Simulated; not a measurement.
# BH2, a composed functional: a self-consistent calculation at fixed positions

Program: an electronic-structure code (development build), plane waves with its own PAW datasets. The system is an isolated atom, molecule or cluster in a periodic box.

## Input

Lengths are in Å, energies in eV and positions fractional. Keys for the starting density, mixing and convergence are left out.

```yaml
crystal:
  lattice:
    - [9.744113, 0.0, 0.0]
    - [0.0, 8.806811, 0.0]
    - [0.0, 0.0, 10.322497]
  atoms:
    - { symbol: B, position: [0.465918707, 0.530370785, 0.52335584], spin: 1.0 }
    - { symbol: H, position: [0.568848242, 0.502799791, 0.5682498] }
    - { symbol: H, position: [0.431151758, 0.469629215, 0.4317502] }
kpoints:
  mp_grid: { grid: [1, 1, 1], shift: [0, 0, 0] }
magnetization:
  spin_polarized: true
scf:
  occupations: { method: cold, width: 0.0603 }
hamiltonian:
  pseudopotentials: { kind: paw }
  xc: { exchange: pbesol, correlation: pbesol, exx: { coeff: 0.062 } }
basis:
  ecutwfc: 420
```

## Result

- Free energy: -180.4563 eV per cell, -60.1521 eV per atom (its zero depends on the PAW datasets)
- Valence electrons: 5
- k-points at the start of the run: 1
- Spin: collinear
- Total spin moment of the cell: about 1.0 μB

Electrons near each atom are the smooth valence density's integral over a sphere (radii in Å: B 1.15, H 0.66). The spheres may overlap, only waves up to 11 Å⁻¹ are summed, and the values aren't ionic charges. The spin moments are the program's own, from other spheres that don't overlap.

| Atom | Electrons | Spin moment, μB |
|---|---|---|
| B 1 | 2.84 | 0.09 |
| H 2 | 0.83 | 0.01 |
| H 3 | 0.83 | 0.01 |

Long-wave Fourier components of the smooth valence density, as its integral over the cell times exp(-iG·r), in electrons:

| h k l | d, Å | Re | Im |
|---|---|---|---|
| 0 0 1 | 10.322 | -4.50 | 0.43 |
| 1 0 0 | 9.744 | -4.42 | -0.61 |
| 0 1 0 | 8.807 | -4.54 | 0.39 |
| 1 0 1 | 7.086 | 3.72 | 0.18 |
| 1 0 -1 | 7.086 | 4.24 | 0.94 |
| 0 1 1 | 6.700 | 3.88 | -0.71 |
| 0 1 -1 | 6.700 | 4.32 | 0.02 |
| 1 1 0 | 6.534 | 4.11 | 0.19 |
| 1 -1 0 | 6.534 | 3.93 | 0.85 |
| 1 1 1 | 5.521 | -3.27 | 0.20 |
| 1 1 -1 | 5.521 | -4.16 | -0.57 |
| 1 -1 1 | 5.521 | -3.49 | -0.49 |
| 1 -1 -1 | 5.521 | -3.61 | -1.05 |
| 0 0 2 | 5.161 | 3.27 | -0.66 |

This state isn't known to be the ground state.
